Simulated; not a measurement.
# Pb2Cd2I2Se4, PBE: a self-consistent calculation at fixed positions

Program: an electronic-structure code (development build), plane waves with its own PAW datasets. The cell is a known structure type with other elements put in, then strained and with its atoms displaced. It was generated, and needn't be a real material.

## Input

Lengths are in Å, energies in eV and positions fractional. Keys for the starting density, mixing and convergence are left out.

```yaml
crystal:
  lattice:
    - [0.116731, 4.245191, 0.008669]
    - [6.888083, -1.93242, -0.011988]
    - [0.170653, -0.016717, -9.953551]
  atoms:
    - { symbol: Pb, position: [0.262526, 0.569659, 0.312291] }
    - { symbol: Pb, position: [0.700174, 0.426418, 0.686819] }
    - { symbol: Cd, position: [0.012932, 0.00433, 0.511549] }
    - { symbol: Cd, position: [0.996597, 0.995522, 0.002326] }
    - { symbol: I, position: [0.363503, 0.732547, 0.928553] }
    - { symbol: I, position: [0.643843, 0.272003, 0.069741] }
    - { symbol: Se, position: [0.923806, 0.837854, 0.262939] }
    - { symbol: Se, position: [0.071563, 0.156111, 0.741716] }
    - { symbol: Se, position: [0.339577, 0.71259, 0.565034] }
    - { symbol: Se, position: [0.654272, 0.293661, 0.442403] }
kpoints:
  mp_grid: { grid: [5, 3, 2], shift: [0.0, 0.5, 0.0] }
magnetization:
  spin_polarized: false
scf:
  occupations: { method: fermi_dirac }
  lower_state_search: "off"
hamiltonian:
  pseudopotentials: { kind: paw }
  xc: pbe
basis:
  ecutwfc: 420
```

## Result

- Free energy: -77227.0376 eV per cell, -7722.7038 eV per atom (its zero depends on the PAW datasets)
- Energy extrapolated to zero smearing: -77226.9100 eV per cell
- Valence electrons: 166
- k-points at the start of the run: 16
- Spin: not polarised

Electrons near each atom are the smooth valence density's integral over a sphere (radii in Å: Pb 1.40, Cd 1.40, I 1.40, Se 1.40). The spheres may overlap, only waves up to 11 Å⁻¹ are summed, and the values aren't ionic charges.

| Atom | Electrons |
|---|---|
| Pb 1 | 11.94 |
| Pb 2 | 11.95 |
| Cd 3 | 18.65 |
| Cd 4 | 18.64 |
| I 5 | 15.09 |
| I 6 | 15.09 |
| Se 7 | 14.94 |
| Se 8 | 14.99 |
| Se 9 | 14.93 |
| Se 10 | 14.97 |

Long-wave Fourier components of the smooth valence density, as its integral over the cell times exp(-iG·r), in electrons:

| h k l | d, Å | Re | Im |
|---|---|---|---|
| 0 0 1 | 9.953 | -11.4 | 1.93 |
| 0 1 0 | 6.937 | 19.5 | 0.24 |
| 0 1 1 | 5.741 | 20.6 | 2.63 |
| 0 1 -1 | 5.643 | -0.05 | -1.01 |
| 0 0 2 | 4.977 | 28.5 | -2.97 |
| 1 0 0 | 4.119 | 20.6 | -0.94 |
| 0 1 2 | 4.080 | 12.3 | -3.21 |
| 0 1 -2 | 4.009 | 33.8 | 1.34 |
| 1 -1 0 | 3.994 | 14.2 | -2.07 |
| 1 0 1 | 3.808 | 9.22 | 0.67 |
| 1 0 -1 | 3.804 | -11.7 | 3.18 |
| 1 -1 -1 | 3.719 | 11.5 | -0.03 |
| 1 -1 1 | 3.695 | -9.88 | 3.95 |
| 0 2 0 | 3.469 | -12.7 | 1.36 |

This state isn't known to be the ground state.
